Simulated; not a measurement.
# BrSmLa2O4, PBE: a self-consistent calculation at fixed positions

Program: an electronic-structure code (development build), plane waves with its own PAW datasets. The cell is a known structure type with other elements put in, then strained and with its atoms displaced. It was generated, and needn't be a real material.

## Input

Lengths are in Å, energies in eV and positions fractional. Keys for the starting density, mixing and convergence are left out.

```yaml
crystal:
  lattice:
    - [3.937567, -0.037555, -0.130546]
    - [-0.037555, 3.980489, 0.019893]
    - [-0.307093, 0.046796, 8.991924]
  atoms:
    - { symbol: Br, position: [0.974629, 0.951809, 0.504676] }
    - { symbol: Sm, position: [0.011588, 0.019979, 0.010629] }
    - { symbol: La, position: [0.467502, 0.542777, 0.722816] }
    - { symbol: La, position: [0.529089, 0.488954, 0.275546] }
    - { symbol: O, position: [0.536194, 0.036159, 0.836517] }
    - { symbol: O, position: [0.030594, 0.538693, 0.843147] }
    - { symbol: O, position: [0.535758, 0.959747, 0.166084] }
    - { symbol: O, position: [0.007183, 0.521499, 0.158039] }
kpoints:
  mp_grid: { grid: [5, 5, 2], shift: [0.5, 0.0, 0.5] }
magnetization:
  spin_polarized: false
scf:
  occupations: { method: fermi_dirac }
  lower_state_search: "off"
hamiltonian:
  pseudopotentials: { kind: paw }
  xc: pbe
basis:
  ecutwfc: 420
```

## Result

- Free energy: -25807.4479 eV per cell, -3225.9310 eV per atom (its zero depends on the PAW datasets)
- Energy extrapolated to zero smearing: -25807.0770 eV per cell
- Valence electrons: 69
- k-points at the start of the run: 25
- Spin: not polarised

Electrons near each atom are the smooth valence density's integral over a sphere (radii in Å: Br 1.40, Sm 1.40, La 1.40, O 0.95). The spheres may overlap, only waves up to 11 Å⁻¹ are summed, and the values aren't ionic charges.

| Atom | Electrons |
|---|---|
| Br 1 | 6.15 |
| Sm 2 | 13.71 |
| La 3 | 8.57 |
| La 4 | 8.58 |
| O 5 | 5.72 |
| O 6 | 5.73 |
| O 7 | 5.76 |
| O 8 | 5.75 |

Long-wave Fourier components of the smooth valence density, as its integral over the cell times exp(-iG·r), in electrons:

| h k l | d, Å | Re | Im |
|---|---|---|---|
| 0 0 1 | 8.976 | 17.6 | -0.84 |
| 0 0 2 | 4.488 | -6.10 | -1.81 |
| 0 1 0 | 3.980 | 3.10 | 3.22 |
| 1 0 0 | 3.930 | 3.56 | 0.89 |
| 1 0 -1 | 3.692 | 6.01 | -0.27 |
| 0 1 1 | 3.651 | 7.46 | -1.86 |
| 0 1 -1 | 3.626 | 7.99 | -1.26 |
| 1 0 1 | 3.515 | 10.9 | -1.41 |
| 1 0 -2 | 3.060 | 20.3 | 0.74 |
| 0 0 3 | 2.992 | -8.52 | -1.08 |
| 0 1 2 | 2.991 | 20.0 | -2.82 |
| 0 1 -2 | 2.964 | 16.1 | -0.60 |
| 1 0 2 | 2.863 | 18.5 | -1.95 |
| 1 -1 0 | 2.823 | 0.43 | 2.23 |

This state isn't known to be the ground state.
